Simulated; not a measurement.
# C2Ba2, a composed functional: a self-consistent calculation at fixed positions

Program: an electronic-structure code (development build), plane waves with its own PAW datasets. The cell is a known structure type with other elements put in, then strained and with its atoms displaced. It was generated, and needn't be a real material.

## Input

Lengths are in Å, energies in eV and positions fractional. Keys for the starting density, mixing and convergence are left out.

```yaml
crystal:
  lattice:
    - [-0.119294, 4.395755, -0.106105]
    - [3.913898, -2.311504, 0.040808]
    - [2.588936, 2.320116, -7.88653]
  atoms:
    - { symbol: C, position: [0.498262, 0.773145, 0.761434] }
    - { symbol: C, position: [0.453647, 0.256059, 0.226065] }
    - { symbol: Ba, position: [0.011211, 0.979738, 0.999461] }
    - { symbol: Ba, position: [0.960886, 0.452182, 0.480905] }
kpoints:
  mp_grid: { grid: [5, 5, 3], shift: [0.0, 0.5, 0.5] }
magnetization:
  spin_polarized: false
scf:
  occupations: { method: fermi_dirac }
  lower_state_search: "off"
hamiltonian:
  pseudopotentials: { kind: paw }
  xc:
    exchange: { pbe: { weight: 1.0, kappa: 0.613, mu: 0.2509 } }
    correlation: pbe
basis:
  ecutwfc: 420
```

## Result

- Free energy: -12442.1157 eV per cell, -3110.5289 eV per atom (its zero depends on the PAW datasets)
- Energy extrapolated to zero smearing: -12441.9664 eV per cell
- Valence electrons: 28
- k-points at the start of the run: 38
- Spin: not polarised

Electrons near each atom are the smooth valence density's integral over a sphere (radii in Å: C 1.06, Ba 1.40). The spheres may overlap, only waves up to 11 Å⁻¹ are summed, and the values aren't ionic charges.

| Atom | Electrons |
|---|---|
| C 1 | 3.16 |
| C 2 | 3.20 |
| Ba 3 | 7.35 |
| Ba 4 | 7.32 |

Long-wave Fourier components of the smooth valence density, as its integral over the cell times exp(-iG·r), in electrons:

| h k l | d, Å | Re | Im |
|---|---|---|---|
| 0 0 1 | 7.818 | 0.96 | -0.93 |
| 0 0 2 | 3.909 | 4.06 | 0.76 |
| 1 -1 0 | 3.883 | 0.46 | -0.62 |
| 0 1 1 | 3.808 | 3.49 | 2.93 |
| 1 0 1 | 3.724 | -1.13 | -2.28 |
| 1 -1 1 | 3.656 | 3.84 | -2.16 |
| 0 1 0 | 3.641 | 0.48 | -0.85 |
| 1 0 0 | 3.401 | 3.10 | -0.06 |
| 1 0 2 | 3.324 | 12.4 | 2.75 |
| 1 -1 -1 | 3.323 | 13.1 | -0.45 |
| 0 1 2 | 3.241 | -0.81 | -1.45 |
| 0 1 -1 | 2.954 | 11.1 | 0.36 |
| 1 -1 2 | 2.935 | -1.25 | -1.64 |
| 1 0 -1 | 2.737 | 0.12 | -0.59 |

This state isn't known to be the ground state.
